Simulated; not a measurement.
# CoCl2O2H4CaPd3, PBEsol: a self-consistent calculation at fixed positions

Program: an electronic-structure code (development build), plane waves with its own PAW datasets. The cell is a stack of two films. It was generated, and needn't be a real material.

## Input

Lengths are in Å, energies in eV and positions fractional. Keys for the starting density, mixing and convergence are left out.

```yaml
crystal:
  lattice:
    - [4.710673, 0.163213, -0.000195]
    - [0.019765, -3.66236, 0.065456]
    - [-0.000421, -0.178757, 10.14053]
  atoms:
    - { symbol: Co, position: [0.952347, 0.827935, 0.066503] }
    - { symbol: Cl, position: [0.12907, 0.293389, 0.196339] }
    - { symbol: Cl, position: [0.567995, 0.466922, 0.490809] }
    - { symbol: O, position: [0.027028, 0.932832, 0.480701] }
    - { symbol: O, position: [0.646175, 0.864355, 0.192675] }
    - { symbol: H, position: [0.207168, 0.802658, 0.499368] }
    - { symbol: H, position: [0.050491, 0.055889, 0.405134] }
    - { symbol: H, position: [0.508996, 0.986781, 0.185221] }
    - { symbol: H, position: [0.642436, 0.72397, 0.287913] }
    - { symbol: Ca, position: [0.993205, 0.852723, 0.692477] }
    - { symbol: Pd, position: [0.992563, 0.342709, 0.870592] }
    - { symbol: Pd, position: [0.486899, 0.35442, 0.701704] }
    - { symbol: Pd, position: [0.483534, 0.851261, 0.867519] }
kpoints:
  mp_grid: { grid: [4, 5, 2], shift: [0.0, 0.0, 0.5] }
magnetization:
  spin_polarized: false
scf:
  occupations: { method: fermi_dirac }
  lower_state_search: "off"
hamiltonian:
  pseudopotentials: { kind: paw }
  xc: pbesol
basis:
  ecutwfc: 420
```

## Result

- Free energy: -30911.9755 eV per cell, -2377.8443 eV per atom (its zero depends on the PAW datasets)
- Energy extrapolated to zero smearing: -30911.8186 eV per cell
- Valence electrons: 111
- k-points at the start of the run: 20
- Spin: not polarised

Electrons near each atom are the smooth valence density's integral over a sphere (radii in Å: Co 1.39, Cl 1.28, O 0.95, H 0.66, Ca 1.40, Pd 1.40). The spheres may overlap, only waves up to 11 Å⁻¹ are summed, and the values aren't ionic charges.

| Atom | Electrons |
|---|---|
| Co 1 | 16.43 |
| Cl 2 | 6.21 |
| Cl 3 | 6.33 |
| O 4 | 6.09 |
| O 5 | 6.09 |
| H 6 | 0.98 |
| H 7 | 1.30 |
| H 8 | 1.61 |
| H 9 | 0.78 |
| Ca 10 | 8.83 |
| Pd 11 | 17.28 |
| Pd 12 | 17.59 |
| Pd 13 | 17.26 |

Long-wave Fourier components of the smooth valence density, as its integral over the cell times exp(-iG·r), in electrons:

| h k l | d, Å | Re | Im |
|---|---|---|---|
| 0 0 1 | 10.136 | 20.4 | 28.8 |
| 0 0 2 | 5.068 | -8.36 | 0.97 |
| 1 0 0 | 4.712 | 7.41 | 4.00 |
| 1 0 1 | 4.273 | 17.2 | -9.20 |
| 1 0 -1 | 4.272 | 8.99 | 16.0 |
| 0 1 0 | 3.659 | 6.42 | 7.89 |
| 0 1 1 | 3.481 | 17.3 | 1.02 |
| 1 0 2 | 3.451 | 20.6 | -1.75 |
| 1 0 -2 | 3.450 | 13.0 | 7.20 |
| 0 1 -1 | 3.403 | -3.24 | 18.8 |
| 0 0 3 | 3.379 | -17.2 | -5.58 |
| 0 1 2 | 3.018 | 12.2 | 9.66 |
| 1 -1 0 | 2.932 | 14.6 | -0.92 |
| 0 1 -2 | 2.918 | 0.12 | 14.9 |

This state isn't known to be the ground state.
